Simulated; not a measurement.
# La2Cu2Ga6, r2SCAN: a self-consistent calculation at fixed positions

Program: an electronic-structure code (development build), plane waves with its own PAW datasets. The cell is strained, with displaced atoms. It was generated, and needn't be a real material.

## Input

Lengths are in Å, energies in eV and positions fractional. Keys for the starting density, mixing and convergence are left out.

```yaml
crystal:
  lattice:
    - [-2.143428, 6.316032, 5.134964]
    - [4.252447, -0.084071, 0.089298]
    - [1.975286, 1.930175, -4.988446]
  atoms:
    - { symbol: La, position: [0.070207, 0.129768, 0.803103] }
    - { symbol: La, position: [0.568867, 0.141542, 0.287261] }
    - { symbol: Cu, position: [0.254501, 0.526328, 0.210834] }
    - { symbol: Cu, position: [0.76864, 0.52415, 0.728045] }
    - { symbol: Ga, position: [0.442004, 0.369463, 0.689841] }
    - { symbol: Ga, position: [0.944496, 0.390077, 0.182428] }
    - { symbol: Ga, position: [0.186415, 0.892853, 0.420029] }
    - { symbol: Ga, position: [0.692438, 0.89069, 0.919906] }
    - { symbol: Ga, position: [0.37396, 0.748949, 0.869322] }
    - { symbol: Ga, position: [0.864654, 0.749992, 0.376136] }
kpoints:
  mp_grid: { grid: [3, 5, 4], shift: [0.5, 0.5, 0.0] }
magnetization:
  spin_polarized: false
scf:
  occupations: { method: fermi_dirac, width: 0.135 }
  lower_state_search: "off"
hamiltonian:
  pseudopotentials: { kind: paw }
  xc: r2scan
basis:
  ecutwfc: 500
```

## Result

- Free energy: -48538.5673 eV per cell, -4853.8567 eV per atom (its zero depends on the PAW datasets)
- Energy extrapolated to zero smearing: -48538.4611 eV per cell
- Valence electrons: 138
- k-points at the start of the run: 31
- Spin: not polarised

Electrons near each atom are the smooth valence density's integral over a sphere (radii in Å: La 1.40, Cu 1.40, Ga 1.40). The spheres may overlap, only waves up to 11 Å⁻¹ are summed, and the values aren't ionic charges.

| Atom | Electrons |
|---|---|
| La 1 | 8.28 |
| La 2 | 8.26 |
| Cu 3 | 18.85 |
| Cu 4 | 18.89 |
| Ga 5 | 12.28 |
| Ga 6 | 12.30 |
| Ga 7 | 12.29 |
| Ga 8 | 12.31 |
| Ga 9 | 12.53 |
| Ga 10 | 12.52 |

Long-wave Fourier components of the smooth valence density, as its integral over the cell times exp(-iG·r), in electrons:

| h k l | d, Å | Re | Im |
|---|---|---|---|
| 1 0 0 | 7.730 | 1.55 | 0.29 |
| 0 0 1 | 5.130 | 2.69 | 0.70 |
| 1 0 -1 | 5.064 | 12.2 | 20.5 |
| 0 1 0 | 3.979 | -23.3 | 15.9 |
| 2 0 0 | 3.865 | -25.2 | 15.7 |
| 1 -1 -1 | 3.857 | -25.0 | 15.2 |
| 1 -1 0 | 3.788 | -0.94 | -1.31 |
| 1 0 1 | 3.767 | -25.0 | -17.7 |
| 2 0 -1 | 3.689 | 3.19 | -0.72 |
| 0 1 1 | 3.617 | -1.58 | 0.28 |
| 1 1 0 | 3.331 | -2.29 | 0.81 |
| 2 -1 -1 | 3.306 | -1.47 | -0.38 |
| 2 -1 0 | 3.019 | 18.7 | 0.75 |
| 1 1 1 | 2.897 | 17.9 | 0.99 |

This state isn't known to be the ground state.
